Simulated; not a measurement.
# Ta2Ni2N4, r2SCAN with spin-orbit coupling: a self-consistent calculation at fixed positions

Program: an electronic-structure code (development build), plane waves with its own PAW datasets. The cell is a known structure type with other elements put in, at an estimated volume. It was generated, and needn't be a real material.

## Input

Lengths are in Å, energies in eV and positions fractional. Keys for the starting density, mixing and convergence are left out.

```yaml
crystal:
  lattice:
    - [1.547376, 2.680138, 0.0]
    - [4.642128, -2.680138, 0.0]
    - [0.0, -1.786755, 5.736216]
  atoms:
    - { symbol: Ta, position: [0.25, 0.25, 0.5] }
    - { symbol: Ta, position: [0.75, 0.75, 0.5] }
    - { symbol: Ni, position: [0.0, 0.0, 0.0], spin: 2, spin_axis: [0.0, -0.29739, 0.95476] }
    - { symbol: Ni, position: [0.5, 0.5, 0.0], spin: 2, spin_axis: [0.0, -0.29739, 0.95476] }
    - { symbol: "N", position: [0.1785, 0.9405, 0.357] }
    - { symbol: "N", position: [0.6785, 0.4405, 0.357] }
    - { symbol: "N", position: [0.3215, 0.5595, 0.643] }
    - { symbol: "N", position: [0.8215, 0.0595, 0.643] }
kpoints:
  mp_grid: { grid: [6, 4, 3], shift: [0.0, 0.0, 0.5] }
magnetization:
  noncollinear: true
  spin_orbit: true
scf:
  occupations: { method: fermi_dirac }
hamiltonian:
  pseudopotentials: { kind: paw_fr }
  xc: r2scan
basis:
  ecutwfc: 500
```

## Result

- Free energy: -33068.7236 eV per cell, -4133.5904 eV per atom (its zero depends on the PAW datasets)
- Energy extrapolated to zero smearing: -33068.6727 eV per cell
- Valence electrons: 82
- k-points at the start of the run: 38
- Spin: spinor wavefunctions
- Total spin moment of the cell: about (0.0, -0.6, 1.9) μB

Electrons near each atom are the smooth valence density's integral over a sphere (radii in Å: Ta 1.40, Ni 1.38, N 1.02). The spheres may overlap, only waves up to 11 Å⁻¹ are summed, and the values aren't ionic charges. The spin moments are the program's own, under a smooth weight round each atom that overlaps its neighbours', so an atom can show some of a neighbour's spin and they needn't add up to the total.

| Atom | Electrons | Spin moment (x, y, z), μB |
|---|---|---|
| Ta 1 | 12.43 | 0.00, 0.00, 0.00 |
| Ta 2 | 12.43 | 0.00, 0.00, 0.00 |
| Ni 3 | 17.33 | 0.00, -0.29, 0.94 |
| Ni 4 | 17.33 | 0.00, -0.29, 0.94 |
| N 5 | 5.32 | 0.00, -0.01, 0.03 |
| N 6 | 5.32 | 0.00, -0.01, 0.03 |
| N 7 | 5.32 | 0.00, -0.01, 0.03 |
| N 8 | 5.32 | 0.00, -0.01, 0.03 |

Long-wave Fourier components of the smooth valence density, as its integral over the cell times exp(-iG·r), in electrons:

| h k l | d, Å | Re | Im |
|---|---|---|---|
| 0 0 1 | 5.736 | 0.68 | 0.00 |
| 0 0 2 | 2.868 | 36.0 | 0.00 |
| 1 -1 -1 | 2.648 | 23.6 | 0.00 |
| 1 1 0 | 2.648 | 23.6 | 0.00 |
| 0 2 0 | 2.648 | 23.6 | 0.00 |
| 1 -1 0 | 2.559 | 36.4 | 0.00 |
| 1 1 -1 | 2.559 | 36.4 | 0.00 |
| 0 2 1 | 2.559 | 36.4 | 0.00 |
| 1 -1 -2 | 2.275 | 21.6 | 0.00 |
| 1 1 1 | 2.275 | 21.6 | 0.00 |
| 0 2 -1 | 2.275 | 21.7 | 0.00 |
| 1 -1 1 | 2.115 | 6.27 | 0.00 |
| 0 2 2 | 2.115 | 6.27 | 0.00 |
| 1 1 -2 | 2.115 | 6.26 | 0.00 |

This state isn't known to be the ground state.
